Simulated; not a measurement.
# Hg, PBE: a self-consistent calculation at fixed positions

Program: an electronic-structure code (development build), plane waves with its own PAW datasets. The system is an isolated atom, molecule or cluster in a periodic box.

## Input

Lengths are in Å, energies in eV and positions fractional. Keys for the starting density, mixing and convergence are left out.

```yaml
crystal:
  lattice:
    - [6.371073, 0.0, 0.0]
    - [0.0, 6.425789, 0.0]
    - [0.0, 0.0, 8.388498]
  atoms:
    - { symbol: Hg, position: [0.986912, 0.455511, 0.87858] }
kpoints:
  mp_grid: { grid: [1, 1, 1], shift: [0.0, 0.0, 0.0] }
magnetization:
  spin_polarized: false
scf:
  occupations: { method: fermi_dirac }
  lower_state_search: "off"
hamiltonian:
  pseudopotentials: { kind: paw }
  xc: pbe
basis:
  ecutwfc: 420
```

## Result

- Free energy: -13813.3825 eV per cell, -13813.3825 eV per atom (its zero depends on the PAW datasets)
- Energy extrapolated to zero smearing: -13813.3825 eV per cell
- Valence electrons: 20
- k-points at the start of the run: 1
- Spin: not polarised

Electrons near each atom are the smooth valence density's integral over a sphere (radii in Å: Hg 1.40). The spheres may overlap, only waves up to 11 Å⁻¹ are summed, and the values aren't ionic charges.

| Atom | Electrons |
|---|---|
| Hg 1 | 18.46 |

Long-wave Fourier components of the smooth valence density, as its integral over the cell times exp(-iG·r), in electrons:

| h k l | d, Å | Re | Im |
|---|---|---|---|
| 0 0 1 | 8.389 | 13.5 | 12.9 |
| 0 1 0 | 6.426 | -17.2 | -4.92 |
| 1 0 0 | 6.371 | 17.7 | 1.46 |
| 0 1 1 | 5.101 | -8.45 | -14.5 |
| 0 1 -1 | 5.101 | -14.9 | 7.79 |
| 1 0 1 | 5.074 | 11.1 | 12.5 |
| 1 0 -1 | 5.074 | 13.0 | -10.5 |
| 1 1 0 | 4.524 | -15.0 | -5.67 |
| 1 -1 0 | 4.524 | -15.7 | 3.14 |
| 0 0 2 | 4.194 | 0.70 | 15.5 |
| 1 1 1 | 3.982 | -6.53 | -13.6 |
| 1 1 -1 | 3.982 | -13.9 | 5.91 |
| 1 -1 1 | 3.982 | -12.8 | -8.10 |
| 1 -1 -1 | 3.982 | -8.67 | 12.4 |

This state isn't known to be the ground state.
